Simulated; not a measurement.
# Pt5AsOs, PBE: a self-consistent calculation at fixed positions

Program: an electronic-structure code (development build), plane waves with its own PAW datasets. The cell is a known structure type with other elements put in, at an estimated volume. It was generated, and needn't be a real material.

## Input

Lengths are in Å, energies in eV and positions fractional. Keys for the starting density, mixing and convergence are left out.

```yaml
crystal:
  lattice:
    - [3.929677, 0.0, 0.0]
    - [0.0, 3.929677, 0.0]
    - [0.0, 0.0, 7.089874]
  atoms:
    - { symbol: Pt, position: [0.0, 0.5, 0.27938] }
    - { symbol: Pt, position: [0.5, 0.0, 0.27938] }
    - { symbol: Pt, position: [0.0, 0.5, 0.72062] }
    - { symbol: Pt, position: [0.5, 0.0, 0.72062] }
    - { symbol: Pt, position: [0.0, 0.0, 0.0] }
    - { symbol: As, position: [0.0, 0.0, 0.5] }
    - { symbol: Os, position: [0.5, 0.5, 0.0] }
kpoints:
  mp_grid: { grid: [5, 5, 3], shift: [0.0, 0.0, 0.5] }
magnetization:
  spin_polarized: false
scf:
  occupations: { method: fermi_dirac }
  lower_state_search: "off"
hamiltonian:
  pseudopotentials: { kind: paw }
  xc: pbe
basis:
  ecutwfc: 420
```

## Result

- Free energy: -78854.9830 eV per cell, -11264.9976 eV per atom (its zero depends on the PAW datasets)
- Energy extrapolated to zero smearing: -78854.8332 eV per cell
- Valence electrons: 121
- k-points at the start of the run: 12
- Spin: not polarised

Electrons near each atom are the smooth valence density's integral over a sphere (radii in Å: Pt 1.40, As 1.40, Os 1.40). The spheres may overlap, only waves up to 11 Å⁻¹ are summed, and the values aren't ionic charges.

| Atom | Electrons |
|---|---|
| Pt 1 | 17.16 |
| Pt 2 | 17.16 |
| Pt 3 | 17.16 |
| Pt 4 | 17.16 |
| Pt 5 | 17.13 |
| As 6 | 14.71 |
| Os 7 | 14.74 |

Long-wave Fourier components of the smooth valence density, as its integral over the cell times exp(-iG·r), in electrons:

| h k l | d, Å | Re | Im |
|---|---|---|---|
| 0 0 1 | 7.090 | 4.92 | 0.00 |
| 0 1 0 | 3.930 | 13.4 | 0.00 |
| 1 0 0 | 3.930 | 13.4 | 0.00 |
| 0 0 2 | 3.545 | -12.3 | 0.00 |
| 0 1 1 | 3.437 | -8.90 | 0.00 |
| 0 1 -1 | 3.437 | -8.90 | 0.00 |
| 1 0 1 | 3.437 | -8.90 | 0.00 |
| 1 0 -1 | 3.437 | -8.90 | 0.00 |
| 1 1 0 | 2.779 | -12.3 | 0.00 |
| 1 -1 0 | 2.779 | -12.3 | 0.00 |
| 0 1 2 | 2.632 | 10.8 | 0.00 |
| 0 1 -2 | 2.632 | 10.8 | 0.00 |
| 1 0 2 | 2.632 | 10.8 | 0.00 |
| 1 0 -2 | 2.632 | 10.8 | 0.00 |

This state isn't known to be the ground state.
